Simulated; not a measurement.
# O6Ti2Hg2, r2SCAN: a self-consistent calculation at fixed positions

Program: an electronic-structure code (development build), plane waves with its own PAW datasets. The cell is strained, with displaced atoms. It was generated, and needn't be a real material.

## Input

Lengths are in Å, energies in eV and positions fractional. Keys for the starting density, mixing and convergence are left out.

```yaml
crystal:
  lattice:
    - [2.662076, 4.404141, -0.012696]
    - [-2.82067, 4.495705, -0.021995]
    - [-2.759964, 1.512199, 4.345586]
  atoms:
    - { symbol: O, position: [0.624149, 0.096012, 0.777788] }
    - { symbol: O, position: [0.250537, 0.881658, 0.765284] }
    - { symbol: O, position: [0.840245, 0.476013, 0.763594] }
    - { symbol: O, position: [0.760522, 0.100849, 0.254777] }
    - { symbol: O, position: [0.321099, 0.884721, 0.28526] }
    - { symbol: O, position: [0.152964, 0.480763, 0.246072] }
    - { symbol: Ti, position: [0.955945, 0.031651, 0.980466] }
    - { symbol: Ti, position: [0.531634, 0.978408, 0.548927] }
    - { symbol: Hg, position: [0.201166, 0.534116, 0.705302] }
    - { symbol: Hg, position: [0.773986, 0.519182, 0.236504] }
kpoints:
  mp_grid: { grid: [4, 5, 4], shift: [0.0, 0.0, 0.5] }
magnetization:
  spin_polarized: false
scf:
  occupations: { method: fermi_dirac, width: 0.0173 }
  lower_state_search: "off"
hamiltonian:
  pseudopotentials: { kind: paw }
  xc: r2scan
basis:
  ecutwfc: 500
```

## Result

- Free energy: -36077.9363 eV per cell, -3607.7936 eV per atom (its zero depends on the PAW datasets)
- Energy extrapolated to zero smearing: -36077.9363 eV per cell
- Valence electrons: 100
- k-points at the start of the run: 40
- Spin: not polarised

Electrons near each atom are the smooth valence density's integral over a sphere (radii in Å: O 0.95, Ti 1.40, Hg 1.40). The spheres may overlap, only waves up to 11 Å⁻¹ are summed, and the values aren't ionic charges.

| Atom | Electrons |
|---|---|
| O 1 | 5.93 |
| O 2 | 5.75 |
| O 3 | 5.88 |
| O 4 | 5.77 |
| O 5 | 5.68 |
| O 6 | 5.82 |
| Ti 7 | 12.40 |
| Ti 8 | 11.95 |
| Hg 9 | 18.77 |
| Hg 10 | 18.93 |

Long-wave Fourier components of the smooth valence density, as its integral over the cell times exp(-iG·r), in electrons:

| h k l | d, Å | Re | Im |
|---|---|---|---|
| 0 1 1 | 4.446 | 1.11 | -0.02 |
| 0 0 1 | 4.356 | -1.95 | 3.11 |
| 1 0 0 | 4.334 | 7.04 | 3.68 |
| 1 1 0 | 4.221 | -3.77 | 1.02 |
| 0 1 0 | 3.849 | -6.63 | 3.96 |
| 1 0 -1 | 3.761 | -5.89 | 8.35 |
| 1 1 1 | 3.664 | -6.07 | -3.51 |
| 1 -1 -1 | 2.740 | 23.9 | 5.18 |
| 0 1 2 | 2.681 | 29.2 | 5.01 |
| 1 0 1 | 2.661 | 27.1 | 4.29 |
| 1 2 1 | 2.646 | 23.1 | -5.45 |
| 1 1 -1 | 2.643 | 28.5 | -3.13 |
| 2 1 0 | 2.571 | 23.0 | -1.67 |
| 0 2 1 | 2.334 | -0.23 | -2.07 |

This state isn't known to be the ground state.
